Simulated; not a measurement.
# SnAuCd2Se4, a composed functional: a self-consistent calculation at fixed positions

Program: an electronic-structure code (development build), plane waves with its own PAW datasets. The cell is a known structure type with other elements put in, then strained and with its atoms displaced. It was generated, and needn't be a real material.

## Input

Lengths are in Å, energies in eV and positions fractional. Keys for the starting density, mixing and convergence are left out.

```yaml
crystal:
  lattice:
    - [-3.594009, 3.733104, 3.252486]
    - [3.753622, -3.86992, 3.596618]
    - [3.683563, 3.959473, -3.411319]
  atoms:
    - { symbol: Sn, position: [0.500295, 0.492779, 0.006262] }
    - { symbol: Au, position: [0.002216, 0.002292, 0.998365] }
    - { symbol: Cd, position: [0.493737, 0.999978, 0.480443] }
    - { symbol: Cd, position: [0.000617, 0.511451, 0.511994] }
    - { symbol: Se, position: [0.561337, 0.550633, 0.643612] }
    - { symbol: Se, position: [0.425729, 0.086519, 0.985915] }
    - { symbol: Se, position: [0.898292, 0.894194, 0.329685] }
    - { symbol: Se, position: [0.106519, 0.418208, 0.016751] }
kpoints:
  mp_grid: { grid: [4, 4, 4], shift: [0.0, 0.0, 0.5] }
magnetization:
  spin_polarized: false
scf:
  occupations: { method: fermi_dirac }
  lower_state_search: "off"
hamiltonian:
  pseudopotentials: { kind: paw }
  xc: { exchange: { slater: 0.86, rpw86: 0.14 }, correlation: lda }
basis:
  ecutwfc: 420
```

## Result

- Free energy: -56766.2346 eV per cell, -7095.7793 eV per atom (its zero depends on the PAW datasets)
- Energy extrapolated to zero smearing: -56766.1718 eV per cell
- Valence electrons: 137
- k-points at the start of the run: 32
- Spin: not polarised

Electrons near each atom are the smooth valence density's integral over a sphere (radii in Å: Sn 1.40, Au 1.40, Cd 1.40, Se 1.40). The spheres may overlap, only waves up to 11 Å⁻¹ are summed, and the values aren't ionic charges.

| Atom | Electrons |
|---|---|
| Sn 1 | 12.67 |
| Au 2 | 17.97 |
| Cd 3 | 18.53 |
| Cd 4 | 18.53 |
| Se 5 | 14.95 |
| Se 6 | 15.10 |
| Se 7 | 15.06 |
| Se 8 | 15.22 |

Long-wave Fourier components of the smooth valence density, as its integral over the cell times exp(-iG·r), in electrons:

| h k l | d, Å | Re | Im |
|---|---|---|---|
| 0 0 1 | 5.410 | 5.49 | -2.62 |
| 1 -1 0 | 5.276 | 8.03 | -2.56 |
| 0 1 -1 | 5.218 | 3.65 | -2.31 |
| 0 1 0 | 5.159 | 2.33 | -0.60 |
| 1 0 0 | 5.007 | 1.56 | -2.28 |
| 1 0 -1 | 4.913 | 3.01 | -3.30 |
| 1 -1 1 | 3.843 | 31.8 | 2.06 |
| 1 -1 -1 | 3.715 | 26.3 | 3.54 |
| 1 1 -1 | 3.419 | 4.49 | -3.48 |
| 1 -2 1 | 3.103 | 0.36 | -30.0 |
| 0 1 -2 | 3.098 | 3.49 | -42.7 |
| 1 0 1 | 3.062 | 6.63 | -31.4 |
| 0 1 1 | 3.061 | 8.97 | -34.2 |
| 1 -2 0 | 3.055 | -0.17 | -29.4 |

This state isn't known to be the ground state.
